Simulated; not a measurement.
# Te4Au2Hf2, r2SCANh: a self-consistent calculation at fixed positions

Program: an electronic-structure code (development build), plane waves with its own PAW datasets. The cell is a known structure type with other elements put in, at an estimated volume. It was generated, and needn't be a real material.

## Input

Lengths are in Å, energies in eV and positions fractional. Keys for the starting density, mixing and convergence are left out.

```yaml
crystal:
  lattice:
    - [3.758356, 0.0, 0.0]
    - [0.0, 11.655908, 0.0]
    - [0.0, 0.0, 4.393088]
  atoms:
    - { symbol: Te, position: [0.5, 0.08158, 0.19745] }
    - { symbol: Te, position: [0.5, 0.41842, 0.19745] }
    - { symbol: Te, position: [0.5, 0.91842, 0.80255] }
    - { symbol: Te, position: [0.5, 0.58158, 0.80255] }
    - { symbol: Au, position: [0.0, 0.0, 0.5] }
    - { symbol: Au, position: [0.0, 0.5, 0.5] }
    - { symbol: Hf, position: [0.0, 0.25, 0.73103] }
    - { symbol: Hf, position: [0.0, 0.75, 0.26897] }
kpoints:
  mp_grid: { grid: [3, 1, 3], shift: [0, 0, 0] }
magnetization:
  spin_polarized: false
scf:
  occupations: { method: fermi_dirac }
hamiltonian:
  pseudopotentials: { kind: paw }
  xc: r2scanh
basis:
  ecutwfc: 500
```

## Result

The hybrid ran on the mesh above. Its free energy and density were then corrected to a 5×2×4 mesh, by adding the change that an r2SCAN run showed between the two meshes.

- Free energy: -85759.1948 eV per cell, -10719.8993 eV per atom (its zero depends on the PAW datasets)
- Valence electrons: 154
- k-points at the start of the run: 4
- Spin: not polarised

Electrons near each atom are the smooth valence density's integral over a sphere (radii in Å: Te 1.40, Au 1.40, Hf 1.40). The spheres may overlap, only waves up to 11 Å⁻¹ are summed, and the values aren't ionic charges.

| Atom | Electrons |
|---|---|
| Te 1 | 14.41 |
| Te 2 | 14.41 |
| Te 3 | 14.41 |
| Te 4 | 14.41 |
| Au 5 | 18.44 |
| Au 6 | 18.44 |
| Hf 7 | 23.56 |
| Hf 8 | 23.56 |

Long-wave Fourier components of the smooth valence density, as its integral over the cell times exp(-iG·r), in electrons:

| h k l | d, Å | Re | Im |
|---|---|---|---|
| 0 2 0 | 5.828 | 15.4 | 0.00 |
| 0 0 1 | 4.393 | -19.2 | 0.00 |
| 0 1 1 | 4.111 | 18.8 | 0.00 |
| 0 1 -1 | 4.111 | -18.8 | 0.00 |
| 1 0 0 | 3.758 | 22.3 | 0.00 |
| 0 2 1 | 3.508 | -14.8 | 0.00 |
| 0 2 -1 | 3.508 | -14.8 | 0.00 |
| 1 2 0 | 3.159 | -31.2 | 0.00 |
| 1 -2 0 | 3.159 | -31.2 | 0.00 |
| 0 4 0 | 2.914 | 39.7 | 0.00 |
| 0 3 1 | 2.910 | -67.9 | 0.00 |
| 0 3 -1 | 2.910 | 67.9 | 0.00 |
| 1 0 1 | 2.856 | -38.0 | 0.00 |
| 1 0 -1 | 2.856 | -38.0 | 0.00 |

This state isn't known to be the ground state.
